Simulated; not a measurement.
# Ru3LuB2, PBE: a self-consistent calculation at fixed positions

Program: an electronic-structure code (development build), plane waves with its own PAW datasets. The cell matches entry 4331427 of the Crystallography Open Database, at 1.011 times its volume per atom.

## Input

Lengths are in Å, energies in eV and positions fractional. Keys for the starting density, mixing and convergence are left out.

```yaml
crystal:
  lattice:
    - [2.729708, 4.727991, 0.0]
    - [-2.729708, 4.727991, 0.0]
    - [0.0, 0.0, 3.027321]
  atoms:
    - { symbol: Ru, position: [0.5, 0.5, 0.5] }
    - { symbol: Ru, position: [0.5, 0.0, 0.5] }
    - { symbol: Ru, position: [0.0, 0.5, 0.5] }
    - { symbol: Lu, position: [0.0, 0.0, 0.0] }
    - { symbol: B, position: [0.3333, 0.3334, 0.0] }
    - { symbol: B, position: [0.6666, 0.6667, 0.0] }
kpoints:
  mp_grid: { grid: [4, 4, 6], shift: [0.0, 0.0, 0.5] }
magnetization:
  spin_polarized: false
scf:
  occupations: { method: fermi_dirac }
  lower_state_search: "off"
hamiltonian:
  pseudopotentials: { kind: paw }
  xc: pbe
basis:
  ecutwfc: 420
```

## Result

- Free energy: -32683.0716 eV per cell, -5447.1786 eV per atom (its zero depends on the PAW datasets)
- Energy extrapolated to zero smearing: -32682.9994 eV per cell
- Valence electrons: 79
- k-points at the start of the run: 21
- Spin: not polarised

Electrons near each atom are the smooth valence density's integral over a sphere (radii in Å: Ru 1.40, Lu 1.40, B 1.15). The spheres may overlap, only waves up to 11 Å⁻¹ are summed, and the values aren't ionic charges.

| Atom | Electrons |
|---|---|
| Ru 1 | 15.54 |
| Ru 2 | 15.54 |
| Ru 3 | 15.54 |
| Lu 4 | 22.93 |
| B 5 | 3.18 |
| B 6 | 3.18 |

Long-wave Fourier components of the smooth valence density, as its integral over the cell times exp(-iG·r), in electrons:

| h k l | d, Å | Re | Im |
|---|---|---|---|
| 0 1 0 | 4.728 | 5.90 | 0.00 |
| 1 0 0 | 4.728 | 5.90 | 0.00 |
| 1 1 0 | 4.728 | 5.91 | 0.00 |
| 0 0 1 | 3.027 | -9.11 | 0.00 |
| 1 -1 0 | 2.730 | 9.57 | 0.00 |
| 1 2 0 | 2.730 | 9.57 | 0.00 |
| 2 1 0 | 2.730 | 9.57 | 0.00 |
| 0 1 1 | 2.550 | 22.5 | 0.00 |
| 0 1 -1 | 2.550 | 22.5 | 0.00 |
| 1 0 1 | 2.550 | 22.5 | 0.00 |
| 1 0 -1 | 2.550 | 22.5 | 0.00 |
| 1 1 1 | 2.550 | 22.5 | 0.00 |
| 1 1 -1 | 2.550 | 22.5 | 0.00 |
| 0 2 0 | 2.364 | 35.8 | 0.00 |

This state isn't known to be the ground state.
